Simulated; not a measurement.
# Ni6Zr2, PBE: a self-consistent calculation at fixed positions

Program: an electronic-structure code (development build), plane waves with its own PAW datasets. The cell is strained, with displaced atoms. It was generated, and needn't be a real material.

## Input

Lengths are in Å, energies in eV and positions fractional. Keys for the starting density, mixing and convergence are left out.

```yaml
crystal:
  lattice:
    - [5.445162, 0.032892, 0.059548]
    - [-2.694096, 4.676042, -0.102591]
    - [0.048303, -0.068202, 4.00309]
  atoms:
    - { symbol: Ni, position: [0.80902, 0.652249, 0.254934] }
    - { symbol: Ni, position: [0.163955, 0.83666, 0.759217] }
    - { symbol: Ni, position: [0.294935, 0.133209, 0.244932] }
    - { symbol: Ni, position: [0.182562, 0.329343, 0.792212] }
    - { symbol: Ni, position: [0.85972, 0.18244, 0.275111] }
    - { symbol: Ni, position: [0.697911, 0.863435, 0.726585] }
    - { symbol: Zr, position: [0.342568, 0.709547, 0.250158] }
    - { symbol: Zr, position: [0.697456, 0.331403, 0.748197] }
kpoints:
  mp_grid: { grid: [4, 4, 5], shift: [0.5, 0.0, 0.5] }
magnetization:
  spin_polarized: false
scf:
  occupations: { method: fermi_dirac }
  lower_state_search: "off"
hamiltonian:
  pseudopotentials: { kind: paw }
  xc: pbe
basis:
  ecutwfc: 420
```

## Result

- Free energy: -43408.3372 eV per cell, -5426.0421 eV per atom (its zero depends on the PAW datasets)
- Energy extrapolated to zero smearing: -43408.2853 eV per cell
- Valence electrons: 132
- k-points at the start of the run: 40
- Spin: not polarised

Electrons near each atom are the smooth valence density's integral over a sphere (radii in Å: Ni 1.38, Zr 1.40). The spheres may overlap, only waves up to 11 Å⁻¹ are summed, and the values aren't ionic charges.

| Atom | Electrons |
|---|---|
| Ni 1 | 17.94 |
| Ni 2 | 18.06 |
| Ni 3 | 17.97 |
| Ni 4 | 17.91 |
| Ni 5 | 18.08 |
| Ni 6 | 17.95 |
| Zr 7 | 10.44 |
| Zr 8 | 10.45 |

Long-wave Fourier components of the smooth valence density, as its integral over the cell times exp(-iG·r), in electrons:

| h k l | d, Å | Re | Im |
|---|---|---|---|
| 1 0 0 | 4.734 | 13.4 | -0.28 |
| 0 1 0 | 4.690 | 12.6 | -0.80 |
| 1 -1 0 | 4.683 | 8.67 | -0.21 |
| 0 0 1 | 4.001 | 0.16 | -0.52 |
| 1 -1 1 | 3.098 | -10.3 | -1.83 |
| 0 1 -1 | 3.094 | 7.56 | -4.02 |
| 1 0 1 | 3.062 | 11.2 | -8.75 |
| 1 0 -1 | 3.050 | -9.38 | -8.20 |
| 0 1 1 | 2.996 | -13.6 | -1.30 |
| 1 -1 -1 | 2.989 | 13.9 | -1.15 |
| 1 1 0 | 2.726 | -13.5 | -9.06 |
| 2 -1 0 | 2.722 | -15.4 | 0.04 |
| 1 -2 0 | 2.697 | -16.4 | 2.43 |
| 2 0 0 | 2.367 | -49.0 | 0.73 |

This state isn't known to be the ground state.
